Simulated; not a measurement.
# CrCaF6, r2SCAN +U: a self-consistent calculation at fixed positions

Program: an electronic-structure code (development build), plane waves with its own PAW datasets. The cell matches entry 1525280 of the Crystallography Open Database, at 0.961 times its volume per atom.

## Input

Lengths are in Å, energies in eV and positions fractional. Keys for the starting density, mixing and convergence are left out.

```yaml
crystal:
  lattice:
    - [2.63303933, 1.52018546, 4.65585107]
    - [-2.63303933, 1.52018546, 4.65585107]
    - [0.0, -3.04037091, 4.65585107]
  atoms:
    - { symbol: Cr, position: [0.0, 0.0, 0.0], spin: -1.39 }
    - { symbol: Ca, position: [0.5, 0.5, 0.5] }
    - { symbol: F, position: [0.22, 0.63, 0.925] }
    - { symbol: F, position: [0.925, 0.22, 0.63] }
    - { symbol: F, position: [0.63, 0.925, 0.22] }
    - { symbol: F, position: [0.78, 0.37, 0.075] }
    - { symbol: F, position: [0.075, 0.78, 0.37] }
    - { symbol: F, position: [0.37, 0.075, 0.78] }
kpoints:
  mp_grid: { grid: [4, 4, 4], shift: [0.0, 0.0, 0.0] }
magnetization:
  spin_polarized: true
scf:
  occupations: { method: fermi_dirac }
  lower_state_search: "off"
hamiltonian:
  pseudopotentials: { kind: paw }
  xc: r2scan
  hubbard:
    projectors: all-electron-ortho-atomic
    sites: [{ species: Cr, l: d, u: 3.15, j: 0.88 }]
basis:
  ecutwfc: 500
```

## Result

- Free energy: -10070.4547 eV per cell, -1258.8068 eV per atom (its zero depends on the PAW datasets)
- Valence electrons: 66
- Spin: collinear
- Total spin moment of the cell: about -2.0 μB

Electrons near each atom are the smooth valence density's integral over a sphere (radii in Å: Cr 1.40, Ca 1.40, F 0.96). The spheres may overlap, only waves up to 11 Å⁻¹ are summed, and the values aren't ionic charges. The spin moments are the program's own, from other spheres that don't overlap.

| Atom | Electrons | Spin moment, μB |
|---|---|---|
| Cr 1 | 14.47 | -1.65 |
| Ca 2 | 8.52 | 0.00 |
| F 3 | 6.74 | -0.01 |
| F 4 | 6.74 | -0.01 |
| F 5 | 6.74 | -0.01 |
| F 6 | 6.74 | -0.01 |
| F 7 | 6.74 | -0.01 |
| F 8 | 6.74 | -0.01 |

Eigenvalues of the Hubbard occupation matrices (spin up; spin down):

- Cr 1 3d: 0.12 0.12 0.19 0.29 0.29; 0.27 0.32 0.32 0.97 0.97

Long-wave Fourier components of the smooth valence density, as its integral over the cell times exp(-iG·r), in electrons:

| h k l | d, Å | Re | Im |
|---|---|---|---|
| 1 1 1 | 4.656 | 9.81 | 0.00 |
| 1 0 0 | 4.335 | 8.68 | 0.00 |
| 0 0 1 | 4.335 | 8.68 | 0.00 |
| 0 1 0 | 4.335 | 8.68 | 0.00 |
| 1 0 1 | 3.818 | 20.0 | 0.00 |
| 0 1 1 | 3.818 | 20.0 | 0.00 |
| 1 1 0 | 3.818 | 20.0 | 0.00 |
| 1 1 2 | 2.772 | 12.4 | 0.00 |
| 2 1 1 | 2.772 | 12.4 | 0.00 |
| 1 2 1 | 2.772 | 12.4 | 0.00 |
| 1 0 -1 | 2.633 | -0.96 | 0.00 |
| 1 -1 0 | 2.633 | -0.96 | 0.00 |
| 0 1 -1 | 2.633 | -0.96 | 0.00 |
| 2 1 2 | 2.382 | 0.19 | 0.00 |

This state isn't known to be the ground state.
